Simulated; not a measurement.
# RbNb4P3, r2SCAN: a self-consistent calculation at fixed positions

Program: an electronic-structure code (development build), plane waves with its own PAW datasets. The cell is a known structure type with other elements put in, at an estimated volume. It was generated, and needn't be a real material.

## Input

Lengths are in Å, energies in eV and positions fractional. Keys for the starting density, mixing and convergence are left out.

```yaml
crystal:
  lattice:
    - [4.201351, 0.0, 0.0]
    - [0.0, 4.201351, 0.0]
    - [0.0, 0.0, 10.421354]
  atoms:
    - { symbol: Rb, position: [0.0, 0.0, 0.5] }
    - { symbol: Nb, position: [0.0, 0.5, 0.15773] }
    - { symbol: Nb, position: [0.5, 0.0, 0.15773] }
    - { symbol: Nb, position: [0.0, 0.5, 0.84227] }
    - { symbol: Nb, position: [0.5, 0.0, 0.84227] }
    - { symbol: P, position: [0.5, 0.5, 0.28642] }
    - { symbol: P, position: [0.5, 0.5, 0.71358] }
    - { symbol: P, position: [0.0, 0.0, 0.0] }
kpoints:
  mp_grid: { grid: [4, 4, 2], shift: [0.0, 0.0, 0.0] }
magnetization:
  spin_polarized: false
scf:
  occupations: { method: fermi_dirac }
  lower_state_search: "off"
hamiltonian:
  pseudopotentials: { kind: paw }
  xc: r2scan
basis:
  ecutwfc: 500
```

## Result

- Free energy: -23814.2863 eV per cell, -2976.7858 eV per atom (its zero depends on the PAW datasets)
- Energy extrapolated to zero smearing: -23814.2107 eV per cell
- Valence electrons: 76
- k-points at the start of the run: 12
- Spin: not polarised

Electrons near each atom are the smooth valence density's integral over a sphere (radii in Å: Rb 1.40, Nb 1.40, P 1.39). The spheres may overlap, only waves up to 11 Å⁻¹ are summed, and the values aren't ionic charges.

| Atom | Electrons |
|---|---|
| Rb 1 | 7.46 |
| Nb 2 | 11.40 |
| Nb 3 | 11.40 |
| Nb 4 | 11.40 |
| Nb 5 | 11.40 |
| P 6 | 4.86 |
| P 7 | 4.86 |
| P 8 | 4.90 |

Long-wave Fourier components of the smooth valence density, as its integral over the cell times exp(-iG·r), in electrons:

| h k l | d, Å | Re | Im |
|---|---|---|---|
| 0 0 1 | 10.421 | 21.0 | 0.00 |
| 0 0 2 | 5.211 | -12.8 | 0.00 |
| 0 1 0 | 4.201 | 2.75 | 0.00 |
| 1 0 0 | 4.201 | 2.75 | 0.00 |
| 0 1 1 | 3.897 | -1.41 | 0.00 |
| 0 1 -1 | 3.897 | -1.41 | 0.00 |
| 1 0 1 | 3.897 | -1.41 | 0.00 |
| 1 0 -1 | 3.897 | -1.41 | 0.00 |
| 0 0 3 | 3.474 | -30.5 | 0.00 |
| 0 1 2 | 3.271 | 10.6 | 0.00 |
| 0 1 -2 | 3.271 | 10.6 | 0.00 |
| 1 0 2 | 3.271 | 10.6 | 0.00 |
| 1 0 -2 | 3.271 | 10.6 | 0.00 |
| 1 1 0 | 2.971 | -17.2 | 0.00 |

This state isn't known to be the ground state.
